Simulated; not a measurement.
# Bi2Na2C2, r2SCANh: a self-consistent calculation at fixed positions

Program: an electronic-structure code (development build), plane waves with its own PAW datasets. The cell is a known structure type with other elements put in, at an estimated volume. It was generated, and needn't be a real material.

## Input

Lengths are in Å, energies in eV and positions fractional. Keys for the starting density, mixing and convergence are left out.

```yaml
crystal:
  lattice:
    - [1.753111, 3.036473, 0.0]
    - [-1.753111, 3.036473, 0.0]
    - [0.0, 0.0, 11.46623]
  atoms:
    - { symbol: Bi, position: [0.0, 0.0, 4.0e-05] }
    - { symbol: Bi, position: [0.0, 0.0, 0.50004] }
    - { symbol: Na, position: [0.3333, 0.3334, 0.2466] }
    - { symbol: Na, position: [0.6666, 0.6667, 0.7466] }
    - { symbol: C, position: [0.6667, 0.6666, 0.098] }
    - { symbol: C, position: [0.3334, 0.3333, 0.598] }
kpoints:
  mp_grid: { grid: [4, 4, 1], shift: [0, 0, 0] }
magnetization:
  spin_polarized: false
scf:
  occupations: { method: fermi_dirac }
hamiltonian:
  pseudopotentials: { kind: paw }
  xc: r2scanh
basis:
  ecutwfc: 500
```

## Result

The hybrid ran on the mesh above. Its free energy and density were then corrected to a 6×6×2 mesh, by adding the change that an r2SCAN run showed between the two meshes.

- Free energy: -28296.0398 eV per cell, -4716.0066 eV per atom (its zero depends on the PAW datasets)
- Valence electrons: 56
- k-points at the start of the run: 7
- Spin: not polarised

Electrons near each atom are the smooth valence density's integral over a sphere (radii in Å: Bi 1.40, Na 1.40, C 1.06). The spheres may overlap, only waves up to 11 Å⁻¹ are summed, and the values aren't ionic charges.

| Atom | Electrons |
|---|---|
| Bi 1 | 13.00 |
| Bi 2 | 13.00 |
| Na 3 | 8.28 |
| Na 4 | 8.28 |
| C 5 | 3.60 |
| C 6 | 3.60 |

Long-wave Fourier components of the smooth valence density, as its integral over the cell times exp(-iG·r), in electrons:

| h k l | d, Å | Re | Im |
|---|---|---|---|
| 0 0 2 | 5.733 | 10.7 | -7.48 |
| 0 1 0 | 3.037 | 6.91 | 0.00 |
| 1 0 0 | 3.037 | 6.91 | 0.00 |
| 1 1 0 | 3.037 | 6.91 | 0.00 |
| 0 1 1 | 2.935 | -8.99 | 3.13 |
| 0 1 -1 | 2.935 | 8.99 | 3.12 |
| 1 0 1 | 2.935 | -8.99 | 3.12 |
| 1 0 -1 | 2.935 | 8.99 | 3.13 |
| 1 1 1 | 2.935 | 8.99 | -3.13 |
| 1 1 -1 | 2.935 | -8.99 | -3.13 |
| 0 0 4 | 2.867 | 24.3 | -1.27 |
| 0 1 2 | 2.683 | 19.6 | 2.43 |
| 0 1 -2 | 2.683 | 19.6 | -2.43 |
| 1 0 2 | 2.683 | 19.6 | 2.43 |

This state isn't known to be the ground state.
